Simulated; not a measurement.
# TmSi2Ru2, PBE: a self-consistent calculation at fixed positions

Program: an electronic-structure code (development build), plane waves with its own PAW datasets. The cell is a known structure type with other elements put in, then strained and with its atoms displaced. It was generated, and needn't be a real material.

## Input

Lengths are in Å, energies in eV and positions fractional. Keys for the starting density, mixing and convergence are left out.

```yaml
crystal:
  lattice:
    - [0.019277, 4.107172, -0.052007]
    - [4.137715, 0.019277, -0.089352]
    - [2.182723, 2.12389, -4.855759]
  atoms:
    - { symbol: Tm, position: [0.992233, 0.97386, 0.014454] }
    - { symbol: Si, position: [0.362622, 0.371477, 0.243593] }
    - { symbol: Si, position: [0.609282, 0.625716, 0.744986] }
    - { symbol: Ru, position: [0.737169, 0.220468, 0.505169] }
    - { symbol: Ru, position: [0.296239, 0.751856, 0.493326] }
kpoints:
  mp_grid: { grid: [5, 5, 4], shift: [0.0, 0.5, 0.5] }
magnetization:
  spin_polarized: false
scf:
  occupations: { method: fermi_dirac }
  lower_state_search: "off"
hamiltonian:
  pseudopotentials: { kind: paw }
  xc: pbe
basis:
  ecutwfc: 420
```

## Result

- Free energy: -25943.6834 eV per cell, -5188.7367 eV per atom (its zero depends on the PAW datasets)
- Energy extrapolated to zero smearing: -25943.4583 eV per cell
- Valence electrons: 63
- k-points at the start of the run: 50
- Spin: not polarised

Electrons near each atom are the smooth valence density's integral over a sphere (radii in Å: Tm 1.40, Si 1.40, Ru 1.40). The spheres may overlap, only waves up to 11 Å⁻¹ are summed, and the values aren't ionic charges.

| Atom | Electrons |
|---|---|
| Tm 1 | 20.88 |
| Si 2 | 4.00 |
| Si 3 | 4.21 |
| Ru 4 | 15.53 |
| Ru 5 | 15.53 |

Long-wave Fourier components of the smooth valence density, as the integral over the cell of the density times exp(-iG·r), in electrons:

| h k l | d, Å | Re | Im |
|---|---|---|---|
| 0 0 1 | 4.781 | -6.79 | -1.87 |
| 0 1 1 | 3.856 | 13.7 | 1.06 |
| 1 0 1 | 3.808 | 18.6 | -1.42 |
| 1 0 0 | 3.739 | 10.8 | 1.08 |
| 0 1 0 | 3.737 | 17.2 | 3.07 |
| 1 1 1 | 2.926 | -0.90 | 2.45 |
| 1 -1 0 | 2.901 | -1.03 | 2.02 |
| 0 1 2 | 2.579 | 15.6 | -0.13 |
| 1 1 2 | 2.551 | 30.1 | 0.29 |
| 1 0 2 | 2.549 | 13.1 | -1.54 |
| 1 -1 -1 | 2.494 | 29.5 | -3.47 |
| 1 0 -1 | 2.488 | 18.1 | 1.60 |
| 0 1 -1 | 2.473 | 12.1 | 3.29 |
| 1 -1 1 | 2.466 | 28.8 | -5.77 |

This state isn't known to be the ground state. Spin polarisation was switched off, and a magnetic state may lie much lower.
